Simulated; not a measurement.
# C23, LDA: a self-consistent calculation at fixed positions

Program: an electronic-structure code (development build), plane waves with its own PAW datasets. The cell is a crystal's, with a point defect. It was generated, and needn't be a real material.

## Input

Lengths are in Å, energies in eV and positions fractional. Keys for the starting density, mixing and convergence are left out.

```yaml
crystal:
  lattice:
    - [0.0, 3.58466142, 3.58466142]
    - [3.58466142, 0.0, 3.58466142]
    - [5.37699213, 5.37699213, 0.0]
  atoms:
    - { symbol: C, position: [0.0, 0.0, 0.333333333] }
    - { symbol: C, position: [0.0, 0.0, 0.666666667] }
    - { symbol: C, position: [0.0, 0.5, 0.0] }
    - { symbol: C, position: [0.0, 0.5, 0.333333333] }
    - { symbol: C, position: [0.0, 0.5, 0.666666667] }
    - { symbol: C, position: [0.5, 0.0, 0.0] }
    - { symbol: C, position: [0.5, 0.0, 0.333333333] }
    - { symbol: C, position: [0.5, 0.0, 0.666666667] }
    - { symbol: C, position: [0.5, 0.5, 0.0] }
    - { symbol: C, position: [0.5, 0.5, 0.333333333] }
    - { symbol: C, position: [0.5, 0.5, 0.666666667] }
    - { symbol: C, position: [0.125, 0.125, 0.083333333], spin: 0.35 }
    - { symbol: C, position: [0.125, 0.125, 0.416666667] }
    - { symbol: C, position: [0.125, 0.125, 0.75], spin: 0.35 }
    - { symbol: C, position: [0.125, 0.625, 0.083333333], spin: 0.35 }
    - { symbol: C, position: [0.125, 0.625, 0.416666667] }
    - { symbol: C, position: [0.125, 0.625, 0.75] }
    - { symbol: C, position: [0.625, 0.125, 0.083333333], spin: 0.35 }
    - { symbol: C, position: [0.625, 0.125, 0.416666667] }
    - { symbol: C, position: [0.625, 0.125, 0.75] }
    - { symbol: C, position: [0.625, 0.625, 0.083333333] }
    - { symbol: C, position: [0.625, 0.625, 0.416666667] }
    - { symbol: C, position: [0.625, 0.625, 0.75] }
kpoints:
  mp_grid: { grid: [4, 4, 3], shift: [0.0, 0.0, 0.0] }
magnetization:
  spin_polarized: true
scf:
  occupations: { method: fermi_dirac }
  lower_state_search: "off"
hamiltonian:
  pseudopotentials: { kind: paw }
  xc: lda
basis:
  ecutwfc: 420
```

## Result

- Free energy: -5581.6381 eV per cell, -242.6799 eV per atom (its zero depends on the PAW datasets)
- Valence electrons: 92
- Spin: collinear
- Total spin moment of the cell: about 0.3 μB

Electrons near each atom are the smooth valence density's integral over a sphere (radii in Å: C 1.06). The spheres may overlap, only waves up to 11 Å⁻¹ are summed, and the values aren't ionic charges. The spin moments are the program's own, from other spheres that don't overlap.

| Atom | Electrons | Spin moment, μB |
|---|---|---|
| C 1 | 4.63 | 0.00 |
| C 2 | 4.63 | 0.00 |
| C 3 | 4.61 | 0.00 |
| C 4 | 4.63 | 0.00 |
| C 5 | 4.63 | 0.00 |
| C 6 | 4.61 | 0.00 |
| C 7 | 4.63 | 0.00 |
| C 8 | 4.63 | 0.00 |
| C 9 | 4.61 | 0.00 |
| C 10 | 4.64 | 0.00 |
| C 11 | 4.64 | 0.00 |
| C 12 | 4.24 | 0.01 |
| C 13 | 4.62 | 0.01 |
| C 14 | 4.26 | 0.09 |
| C 15 | 4.24 | 0.02 |
| C 16 | 4.63 | 0.01 |
| C 17 | 4.64 | 0.00 |
| C 18 | 4.24 | 0.02 |
| C 19 | 4.63 | 0.01 |
| C 20 | 4.64 | 0.00 |
| C 21 | 4.63 | 0.00 |
| C 22 | 4.64 | 0.00 |
| C 23 | 4.64 | 0.00 |

Long-wave Fourier components of the smooth valence density, as its integral over the cell times exp(-iG·r), in electrons:

| h k l | d, Å | Re | Im |
|---|---|---|---|
| 0 0 1 | 6.209 | -3.42 | 0.05 |
| 1 1 1 | 4.390 | -2.99 | -0.01 |
| 0 1 0 | 4.139 | -2.92 | 0.02 |
| 0 1 1 | 4.139 | -2.89 | 0.01 |
| 1 0 0 | 4.139 | -2.92 | 0.02 |
| 1 0 1 | 4.139 | -2.89 | 0.01 |
| 1 1 0 | 3.585 | -2.63 | -0.01 |
| 1 1 2 | 3.585 | -2.65 | -0.01 |
| 0 0 2 | 3.104 | -2.40 | 0.08 |
| 0 1 2 | 3.012 | -2.26 | 0.02 |
| 0 1 -1 | 3.012 | -2.25 | 0.00 |
| 1 0 -1 | 3.012 | -2.25 | 0.00 |
| 1 0 2 | 3.012 | -2.26 | 0.02 |
| 1 1 -1 | 2.535 | -1.81 | -0.07 |

This state isn't known to be the ground state.
